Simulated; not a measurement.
# ReRh2Cl6, r2SCAN: a self-consistent calculation at fixed positions

Program: an electronic-structure code (development build), plane waves with its own PAW datasets. The cell is a known structure type with other elements put in, then strained and with its atoms displaced. It was generated, and needn't be a real material.

## Input

Lengths are in Å, energies in eV and positions fractional. Keys for the starting density, mixing and convergence are left out.

```yaml
crystal:
  lattice:
    - [6.479866, 0.058469, 0.09698]
    - [-3.189297, 5.598567, -0.007194]
    - [-3.140774, 1.887157, 5.439914]
  atoms:
    - { symbol: Re, position: [0.501198, 0.48106, 0.497577] }
    - { symbol: Rh, position: [0.757867, 0.237266, 0.286534] }
    - { symbol: Rh, position: [0.229602, 0.777174, 0.707871] }
    - { symbol: Cl, position: [0.381729, 0.275181, 0.264057] }
    - { symbol: Cl, position: [0.728505, 0.846263, 0.256338] }
    - { symbol: Cl, position: [0.14655, 0.630347, 0.255965] }
    - { symbol: Cl, position: [0.638772, 0.740282, 0.736058] }
    - { symbol: Cl, position: [0.285762, 0.156137, 0.748131] }
    - { symbol: Cl, position: [0.828064, 0.372732, 0.743129] }
kpoints:
  mp_grid: { grid: [4, 4, 4], shift: [0.5, 0.5, 0.5] }
magnetization:
  spin_polarized: false
scf:
  occupations: { method: fermi_dirac }
  lower_state_search: "off"
hamiltonian:
  pseudopotentials: { kind: paw }
  xc: r2scan
basis:
  ecutwfc: 500
```

## Result

- Free energy: -30212.5944 eV per cell, -3356.9549 eV per atom (its zero depends on the PAW datasets)
- Energy extrapolated to zero smearing: -30212.3562 eV per cell
- Valence electrons: 91
- k-points at the start of the run: 32
- Spin: not polarised

Electrons near each atom are the smooth valence density's integral over a sphere (radii in Å: Re 1.40, Rh 1.40, Cl 1.28). The spheres may overlap, only waves up to 11 Å⁻¹ are summed, and the values aren't ionic charges.

| Atom | Electrons |
|---|---|
| Re 1 | 14.10 |
| Rh 2 | 15.80 |
| Rh 3 | 15.78 |
| Cl 4 | 6.42 |
| Cl 5 | 6.29 |
| Cl 6 | 6.23 |
| Cl 7 | 6.23 |
| Cl 8 | 6.36 |
| Cl 9 | 6.37 |

Long-wave Fourier components of the smooth valence density, as its integral over the cell times exp(-iG·r), in electrons:

| h k l | d, Å | Re | Im |
|---|---|---|---|
| 0 0 1 | 5.472 | -21.0 | -0.30 |
| 1 0 0 | 5.404 | -13.2 | 1.33 |
| 0 1 0 | 5.300 | -10.9 | -1.38 |
| 1 -1 -1 | 5.246 | -14.6 | 1.63 |
| 0 1 1 | 4.672 | -10.1 | 2.59 |
| 1 -1 0 | 4.650 | -10.1 | -5.02 |
| 1 0 -1 | 4.587 | -9.43 | -0.34 |
| 1 0 1 | 3.376 | 26.7 | 0.61 |
| 0 1 -1 | 3.293 | 25.9 | -0.73 |
| 1 -1 -2 | 3.276 | 26.2 | 0.47 |
| 1 1 0 | 3.271 | 21.5 | 1.94 |
| 2 -1 -1 | 3.239 | 22.0 | 0.10 |
| 1 -2 -1 | 3.221 | 20.7 | -0.44 |
| 0 1 2 | 2.854 | 1.65 | -1.28 |

This state isn't known to be the ground state.
